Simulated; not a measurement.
# B6Cr4, PBE: a self-consistent calculation at fixed positions

Program: an electronic-structure code (development build), plane waves with its own PAW datasets. The cell is strained, with displaced atoms. It was generated, and needn't be a real material.

## Input

Lengths are in Å, energies in eV and positions fractional. Keys for the starting density, mixing and convergence are left out.

```yaml
crystal:
  lattice:
    - [3.168995, 0.038981, -0.035117]
    - [1.467833, -8.592425, -0.125989]
    - [0.034279, -0.035366, -2.956996]
  atoms:
    - { symbol: B, position: [0.026932, 0.940035, 0.734633] }
    - { symbol: B, position: [0.944811, 0.055755, 0.317184] }
    - { symbol: Cr, position: [0.656381, 0.605066, 0.694569] }
    - { symbol: Cr, position: [0.296081, 0.416949, 0.236634] }
    - { symbol: B, position: [0.84031, 0.341714, 0.723385] }
    - { symbol: B, position: [0.170462, 0.655558, 0.231911] }
    - { symbol: B, position: [0.118691, 0.778089, 0.743656] }
    - { symbol: B, position: [0.85982, 0.253987, 0.20753] }
    - { symbol: Cr, position: [0.409818, 0.141303, 0.6962] }
    - { symbol: Cr, position: [0.647982, 0.833673, 0.333762] }
kpoints:
  mp_grid: { grid: [6, 2, 6], shift: [0.5, 0.5, 0.0] }
magnetization:
  spin_polarized: false
scf:
  occupations: { method: fermi_dirac }
  lower_state_search: "off"
hamiltonian:
  pseudopotentials: { kind: paw }
  xc: pbe
basis:
  ecutwfc: 420
```

## Result

- Free energy: -14447.0244 eV per cell, -1444.7024 eV per atom (its zero depends on the PAW datasets)
- Energy extrapolated to zero smearing: -14446.9035 eV per cell
- Valence electrons: 74
- k-points at the start of the run: 36
- Spin: not polarised

Electrons near each atom are the smooth valence density's integral over a sphere (radii in Å: B 1.15, Cr 1.40). The spheres may overlap, only waves up to 11 Å⁻¹ are summed, and the values aren't ionic charges.

| Atom | Electrons |
|---|---|
| B 1 | 3.90 |
| B 2 | 3.51 |
| Cr 3 | 14.32 |
| Cr 4 | 14.16 |
| B 5 | 3.48 |
| B 6 | 3.50 |
| B 7 | 4.07 |
| B 8 | 3.69 |
| Cr 9 | 13.97 |
| Cr 10 | 14.48 |

Long-wave Fourier components of the smooth valence density, as its integral over the cell times exp(-iG·r), in electrons:

| h k l | d, Å | Re | Im |
|---|---|---|---|
| 0 1 0 | 8.608 | -4.46 | 2.72 |
| 0 2 0 | 4.304 | -1.98 | -1.54 |
| 1 0 0 | 3.130 | -15.5 | 1.67 |
| 1 1 0 | 3.101 | -14.9 | 1.96 |
| 0 0 1 | 2.956 | -10.9 | 0.43 |
| 0 3 0 | 2.869 | -10.4 | -4.61 |
| 0 1 1 | 2.817 | -0.77 | -0.89 |
| 1 -1 0 | 2.804 | 15.5 | 2.62 |
| 0 1 -1 | 2.774 | -5.31 | -6.80 |
| 1 2 0 | 2.743 | 3.60 | 0.86 |
| 0 2 1 | 2.465 | 26.0 | 2.08 |
| 0 2 -1 | 2.409 | -22.3 | 2.49 |
| 1 -2 0 | 2.362 | -1.03 | -9.65 |
| 1 3 0 | 2.301 | -5.66 | 1.88 |

This state isn't known to be the ground state.
